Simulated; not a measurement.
# SrPdSi3, LDA: a self-consistent calculation at fixed positions

Program: an electronic-structure code (development build), plane waves with its own PAW datasets. The cell is a known structure type with other elements put in, then strained and with its atoms displaced. It was generated, and needn't be a real material.

## Input

Lengths are in Å, energies in eV and positions fractional. Keys for the starting density, mixing and convergence are left out.

```yaml
crystal:
  lattice:
    - [-0.058528, 4.248665, 0.025331]
    - [4.101873, -0.058528, 0.003927]
    - [2.017069, 2.065375, -5.000169]
  atoms:
    - { symbol: Sr, position: [0.948178, 0.956627, 0.035563] }
    - { symbol: Pd, position: [0.643797, 0.690171, 0.712127] }
    - { symbol: Si, position: [0.745417, 0.261231, 0.504614] }
    - { symbol: Si, position: [0.247441, 0.776712, 0.522999] }
    - { symbol: Si, position: [0.46269, 0.412795, 0.122845] }
kpoints:
  mp_grid: { grid: [5, 5, 4], shift: [0.0, 0.5, 0.0] }
magnetization:
  spin_polarized: false
scf:
  occupations: { method: methfessel_paxton, width: 0.02 }
  lower_state_search: "off"
hamiltonian:
  pseudopotentials: { kind: paw }
  xc: lda
basis:
  ecutwfc: 420
```

## Result

- Free energy: -12116.1942 eV per cell, -2423.2388 eV per atom (its zero depends on the PAW datasets)
- Energy extrapolated to zero smearing: -12116.1942 eV per cell
- Valence electrons: 40
- k-points at the start of the run: 51
- Spin: not polarised

Electrons near each atom are the smooth valence density's integral over a sphere (radii in Å: Sr 1.40, Pd 1.40, Si 1.40). The spheres may overlap, only waves up to 11 Å⁻¹ are summed, and the values aren't ionic charges.

| Atom | Electrons |
|---|---|
| Sr 1 | 8.27 |
| Pd 2 | 18.15 |
| Si 3 | 3.60 |
| Si 4 | 3.51 |
| Si 5 | 3.76 |

Long-wave Fourier components of the smooth valence density, as its integral over the cell times exp(-iG·r), in electrons:

| h k l | d, Å | Re | Im |
|---|---|---|---|
| 0 0 1 | 5.014 | 0.32 | 11.8 |
| 1 0 0 | 3.928 | -4.65 | 12.4 |
| 1 0 1 | 3.894 | -3.83 | -9.24 |
| 0 1 0 | 3.799 | -0.64 | 13.3 |
| 0 1 1 | 3.793 | -7.33 | -7.00 |
| 1 -1 0 | 2.992 | 14.6 | 2.94 |
| 1 1 1 | 2.909 | 14.0 | -1.25 |
| 1 0 -1 | 2.642 | 12.3 | 5.78 |
| 1 0 2 | 2.612 | 12.8 | -4.08 |
| 0 1 -1 | 2.594 | 13.3 | 2.58 |
| 0 1 2 | 2.588 | 11.2 | -6.89 |
| 1 -1 -1 | 2.577 | 5.93 | -8.57 |
| 1 -1 1 | 2.562 | 0.01 | 7.59 |
| 1 1 0 | 2.527 | -0.50 | -6.27 |

This state isn't known to be the ground state.
